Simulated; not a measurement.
# Ba3Cd2As4, r2SCAN: a self-consistent calculation at fixed positions

Program: an electronic-structure code (development build), plane waves with its own PAW datasets. The cell is strained, with displaced atoms. It was generated, and needn't be a real material.

## Input

Lengths are in Å, energies in eV and positions fractional. Keys for the starting density, mixing and convergence are left out.

```yaml
crystal:
  lattice:
    - [-0.102203, 4.63252, 0.013995]
    - [8.741643, -2.505789, -0.079221]
    - [2.877439, -0.082031, -6.828694]
  atoms:
    - { symbol: Ba, position: [0.132516, 0.276938, 0.410464] }
    - { symbol: Ba, position: [0.848621, 0.710631, 0.572877] }
    - { symbol: Ba, position: [0.945736, 0.981687, 0.009175] }
    - { symbol: Cd, position: [0.311121, 0.649908, 0.986016] }
    - { symbol: Cd, position: [0.688601, 0.334034, 0.051802] }
    - { symbol: As, position: [0.253417, 0.39955, 0.825213] }
    - { symbol: As, position: [0.789168, 0.593768, 0.179025] }
    - { symbol: As, position: [0.506032, 0.991402, 0.690583] }
    - { symbol: As, position: [0.530058, 0.017528, 0.315238] }
kpoints:
  mp_grid: { grid: [4, 3, 3], shift: [0.5, 0.0, 0.0] }
magnetization:
  spin_polarized: false
scf:
  occupations: { method: fermi_dirac }
  lower_state_search: "off"
hamiltonian:
  pseudopotentials: { kind: paw }
  xc: r2scan
basis:
  ecutwfc: 500
```

## Result

- Free energy: -53896.8412 eV per cell, -5988.5379 eV per atom (its zero depends on the PAW datasets)
- Energy extrapolated to zero smearing: -53896.8330 eV per cell
- Valence electrons: 130
- k-points at the start of the run: 18
- Spin: not polarised

Electrons near each atom are the smooth valence density's integral over a sphere (radii in Å: Ba 1.40, Cd 1.40, As 1.40). The spheres may overlap, only waves up to 11 Å⁻¹ are summed, and the values aren't ionic charges.

| Atom | Electrons |
|---|---|
| Ba 1 | 7.35 |
| Ba 2 | 7.33 |
| Ba 3 | 7.40 |
| Cd 4 | 18.76 |
| Cd 5 | 18.79 |
| As 6 | 14.04 |
| As 7 | 14.14 |
| As 8 | 14.00 |
| As 9 | 14.05 |

Long-wave Fourier components of the smooth valence density, as its integral over the cell times exp(-iG·r), in electrons:

| h k l | d, Å | Re | Im |
|---|---|---|---|
| 0 1 0 | 7.976 | -10.7 | -1.53 |
| 0 0 1 | 6.804 | 31.5 | -5.32 |
| 0 1 1 | 6.631 | -30.9 | 2.39 |
| 1 -1 0 | 4.492 | -18.5 | 2.70 |
| 1 0 0 | 4.401 | -21.2 | 4.77 |
| 0 1 -1 | 4.390 | -27.8 | -1.75 |
| 0 2 1 | 4.252 | -20.0 | 2.98 |
| 0 2 0 | 3.988 | 14.5 | -1.78 |
| 1 -1 -1 | 3.968 | 15.9 | -3.06 |
| 1 0 1 | 3.884 | 22.5 | -3.65 |
| 0 1 2 | 3.702 | -6.67 | 6.55 |
| 1 -2 -1 | 3.573 | 31.3 | 3.40 |
| 1 -1 1 | 3.562 | -22.9 | 5.58 |
| 1 -2 0 | 3.559 | -15.8 | 2.48 |

This state isn't known to be the ground state.
